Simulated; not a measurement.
# MgK2H4, PBE: a self-consistent calculation at fixed positions

Program: an electronic-structure code (development build), plane waves with its own PAW datasets. The cell is strained, with displaced atoms. It was generated, and needn't be a real material.

## Input

Lengths are in Å, energies in eV and positions fractional. Keys for the starting density, mixing and convergence are left out.

```yaml
crystal:
  lattice:
    - [0.066118, 3.98469, 0.026942]
    - [4.011534, 0.066118, -0.006902]
    - [2.050447, 1.980039, -6.659434]
  atoms:
    - { symbol: Mg, position: [0.997017, 0.005376, 0.998141] }
    - { symbol: K, position: [0.34727, 0.348315, 0.299212] }
    - { symbol: K, position: [0.652659, 0.633964, 0.706593] }
    - { symbol: H, position: [0.140389, 0.152666, 0.704565] }
    - { symbol: H, position: [0.852126, 0.843667, 0.291921] }
    - { symbol: H, position: [0.493447, 0.007183, 0.994997] }
    - { symbol: H, position: [0.999673, 0.505434, 0.991824] }
kpoints:
  mp_grid: { grid: [5, 5, 3], shift: [0.0, 0.5, 0.0] }
magnetization:
  spin_polarized: false
scf:
  occupations: { method: fermi_dirac }
  lower_state_search: "off"
hamiltonian:
  pseudopotentials: { kind: paw }
  xc: pbe
basis:
  ecutwfc: 420
```

## Result

- Free energy: -5064.5953 eV per cell, -723.5136 eV per atom (its zero depends on the PAW datasets)
- Energy extrapolated to zero smearing: -5064.5953 eV per cell
- Valence electrons: 32
- k-points at the start of the run: 38
- Spin: not polarised

Electrons near each atom are the smooth valence density's integral over a sphere (radii in Å: Mg 1.40, K 1.40, H 0.66). The spheres may overlap, only waves up to 11 Å⁻¹ are summed, and the values aren't ionic charges.

| Atom | Electrons |
|---|---|
| Mg 1 | 9.06 |
| K 2 | 7.85 |
| K 3 | 7.86 |
| H 4 | 0.65 |
| H 5 | 0.64 |
| H 6 | 0.67 |
| H 7 | 0.67 |

Long-wave Fourier components of the smooth valence density, as its integral over the cell times exp(-iG·r), in electrons:

| h k l | d, Å | Re | Im |
|---|---|---|---|
| 0 0 1 | 6.669 | 6.15 | 0.27 |
| 0 1 1 | 3.844 | 2.09 | -0.44 |
| 0 1 0 | 3.836 | 1.29 | -0.69 |
| 1 0 0 | 3.831 | 1.99 | 0.14 |
| 1 0 1 | 3.802 | 1.39 | 0.39 |
| 0 0 2 | 3.334 | -1.70 | 0.61 |
| 1 0 -1 | 2.987 | 15.1 | 0.16 |
| 0 1 2 | 2.983 | 15.1 | 0.02 |
| 0 1 -1 | 2.972 | 14.8 | 0.37 |
| 1 0 2 | 2.947 | 14.7 | -0.11 |
| 1 1 1 | 2.874 | 16.7 | 0.38 |
| 1 -1 0 | 2.780 | 16.3 | -0.23 |
| 1 1 0 | 2.646 | 2.23 | -0.24 |
| 1 1 2 | 2.632 | 2.24 | -0.11 |

This state isn't known to be the ground state.
